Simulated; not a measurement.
# SnB2O6Mg, HSE06: a self-consistent calculation at fixed positions

Program: an electronic-structure code (development build), plane waves with its own PAW datasets. The cell is strained, with displaced atoms. It was generated, and needn't be a real material.

## Input

Lengths are in Å, energies in eV and positions fractional. Keys for the starting density, mixing and convergence are left out.

```yaml
crystal:
  lattice:
    - [2.360456, 4.136291, -0.082573]
    - [-2.404749, 4.161864, -0.063748]
    - [-2.409888, 1.306491, 5.022314]
  atoms:
    - { symbol: Sn, position: [0.463228, 0.041749, 0.454017] }
    - { symbol: B, position: [0.31629, 0.411347, 0.815052] }
    - { symbol: B, position: [0.761863, 0.536984, 0.200315] }
    - { symbol: O, position: [0.557457, 0.234685, 0.753976] }
    - { symbol: O, position: [0.220188, 0.805921, 0.729931] }
    - { symbol: O, position: [0.9417, 0.522807, 0.73331] }
    - { symbol: O, position: [0.518034, 0.710134, 0.300269] }
    - { symbol: O, position: [0.740114, 0.261416, 0.250733] }
    - { symbol: O, position: [0.04489, 0.48698, 0.274845] }
    - { symbol: Mg, position: [0.025961, 0.999685, 0.985505] }
kpoints:
  mp_grid: { grid: [3, 3, 2], shift: [0, 0, 0] }
magnetization:
  spin_polarized: false
scf:
  occupations: { method: gaussian, width: 0.0308 }
hamiltonian:
  pseudopotentials: { kind: paw }
  xc: hse06
basis:
  ecutwfc: 420
```

## Result

The hybrid ran on the mesh above. Its free energy and density were then corrected to a 5×5×4 mesh, by adding the change that a PBE run showed between the two meshes.

- Free energy: -11669.4391 eV per cell, -1166.9439 eV per atom (its zero depends on the PAW datasets)
- Valence electrons: 66
- k-points at the start of the run: 10
- Spin: not polarised

Electrons near each atom are the smooth valence density's integral over a sphere (radii in Å: Sn 1.40, B 1.15, O 0.95, Mg 1.40). The spheres may overlap, only waves up to 11 Å⁻¹ are summed, and the values aren't ionic charges.

| Atom | Electrons |
|---|---|
| Sn 1 | 12.48 |
| B 2 | 5.01 |
| B 3 | 6.32 |
| O 4 | 6.06 |
| O 5 | 5.77 |
| O 6 | 5.75 |
| O 7 | 5.97 |
| O 8 | 5.99 |
| O 9 | 6.11 |
| Mg 10 | 9.30 |

Long-wave Fourier components of the smooth valence density, as the integral over the cell of the density times exp(-iG·r), in electrons:

| h k l | d, Å | Re | Im |
|---|---|---|---|
| 0 0 1 | 5.035 | -4.41 | -1.97 |
| 1 1 0 | 4.036 | -0.30 | -2.14 |
| 0 1 1 | 3.992 | -1.48 | 2.02 |
| 1 0 0 | 3.943 | -1.61 | -0.41 |
| 0 1 0 | 3.654 | 4.40 | -2.91 |
| 1 0 -1 | 3.650 | 8.20 | -2.59 |
| 1 1 1 | 3.582 | 7.33 | 4.43 |
| 1 1 -1 | 2.843 | 22.1 | -3.21 |
| 0 1 2 | 2.779 | 22.4 | 3.42 |
| 1 0 1 | 2.748 | 19.6 | 4.13 |
| 0 0 2 | 2.517 | -12.0 | 7.19 |
| 1 0 -2 | 2.464 | -1.04 | 0.20 |
| 0 1 -1 | 2.455 | 1.72 | -2.01 |
| 1 2 1 | 2.403 | 6.32 | 1.34 |

This state isn't known to be the ground state.
